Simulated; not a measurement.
# Hf12Rh4, a composed functional: a self-consistent calculation at fixed positions

Program: an electronic-structure code (development build), plane waves with its own PAW datasets. The cell is a known structure type with other elements put in, then strained and with its atoms displaced. It was generated, and needn't be a real material.

## Input

Lengths are in Å, energies in eV and positions fractional. Keys for the starting density, mixing and convergence are left out.

```yaml
crystal:
  lattice:
    - [0.08846, 0.063841, 5.903433]
    - [5.430413, -5.368198, 2.975169]
    - [5.637048, 5.663293, -2.806624]
  atoms:
    - { symbol: Hf, position: [0.529817, 0.002199, 0.592775] }
    - { symbol: Hf, position: [0.447209, 0.589214, 0.012168] }
    - { symbol: Hf, position: [0.970383, 0.985974, 0.418201] }
    - { symbol: Hf, position: [0.036114, 0.427866, 0.003208] }
    - { symbol: Rh, position: [0.008722, 0.296798, 0.270743] }
    - { symbol: Rh, position: [0.699424, 0.301874, 0.709291] }
    - { symbol: Rh, position: [0.011949, 0.694361, 0.705036] }
    - { symbol: Rh, position: [0.274869, 0.709073, 0.303645] }
    - { symbol: Hf, position: [0.486911, 0.360268, 0.347341] }
    - { symbol: Hf, position: [0.157471, 0.348076, 0.646324] }
    - { symbol: Hf, position: [0.492661, 0.646667, 0.658698] }
    - { symbol: Hf, position: [0.86629, 0.634749, 0.36348] }
    - { symbol: Hf, position: [0.34761, 0.001974, 0.204399] }
    - { symbol: Hf, position: [0.646258, 0.195585, 0.995078] }
    - { symbol: Hf, position: [0.14944, 0.011572, 0.807607] }
    - { symbol: Hf, position: [0.857159, 0.808367, 0.990881] }
kpoints:
  mp_grid: { grid: [4, 3, 3], shift: [0.5, 0.0, 0.5] }
magnetization:
  spin_polarized: false
scf:
  occupations: { method: cold, width: 0.2156 }
  lower_state_search: "off"
hamiltonian:
  pseudopotentials: { kind: paw }
  xc: { exchange: r2scan, correlation: pbe }
basis:
  ecutwfc: 500
```

## Result

- Free energy: -214432.5754 eV per cell, -13402.0360 eV per atom (its zero depends on the PAW datasets)
- Energy extrapolated to zero smearing: -214432.5764 eV per cell
- Valence electrons: 380
- k-points at the start of the run: 18
- Spin: not polarised

Electrons near each atom are the smooth valence density's integral over a sphere (radii in Å: Hf 1.40, Rh 1.40). The spheres may overlap, only waves up to 11 Å⁻¹ are summed, and the values aren't ionic charges.

| Atom | Electrons |
|---|---|
| Hf 1 | 23.79 |
| Hf 2 | 23.79 |
| Hf 3 | 23.80 |
| Hf 4 | 23.85 |
| Rh 5 | 16.37 |
| Rh 6 | 16.32 |
| Rh 7 | 16.33 |
| Rh 8 | 16.39 |
| Hf 9 | 23.76 |
| Hf 10 | 23.81 |
| Hf 11 | 23.80 |
| Hf 12 | 23.80 |
| Hf 13 | 23.78 |
| Hf 14 | 23.80 |
| Hf 15 | 23.75 |
| Hf 16 | 23.83 |

Long-wave Fourier components of the smooth valence density, as its integral over the cell times exp(-iG·r), in electrons:

| h k l | d, Å | Re | Im |
|---|---|---|---|
| 0 0 1 | 8.040 | -2.36 | 2.03 |
| 0 1 0 | 7.627 | -7.93 | 0.86 |
| 0 1 -1 | 5.541 | -10.6 | -6.19 |
| 0 1 1 | 5.526 | -9.85 | -0.15 |
| 1 1 0 | 5.270 | 1.64 | 5.16 |
| 1 0 0 | 5.253 | 6.06 | -12.5 |
| 1 1 -1 | 5.164 | 4.93 | 1.01 |
| 1 0 -1 | 5.143 | 7.79 | 9.41 |
| 0 0 2 | 4.020 | -1.67 | 0.03 |
| 1 1 1 | 3.909 | 8.80 | 4.08 |
| 1 0 1 | 3.904 | 2.22 | 5.98 |
| 0 2 0 | 3.813 | 10.2 | -2.17 |
| 1 1 -2 | 3.782 | 12.2 | 10.2 |
| 1 2 0 | 3.775 | 3.50 | -2.42 |

This state isn't known to be the ground state.
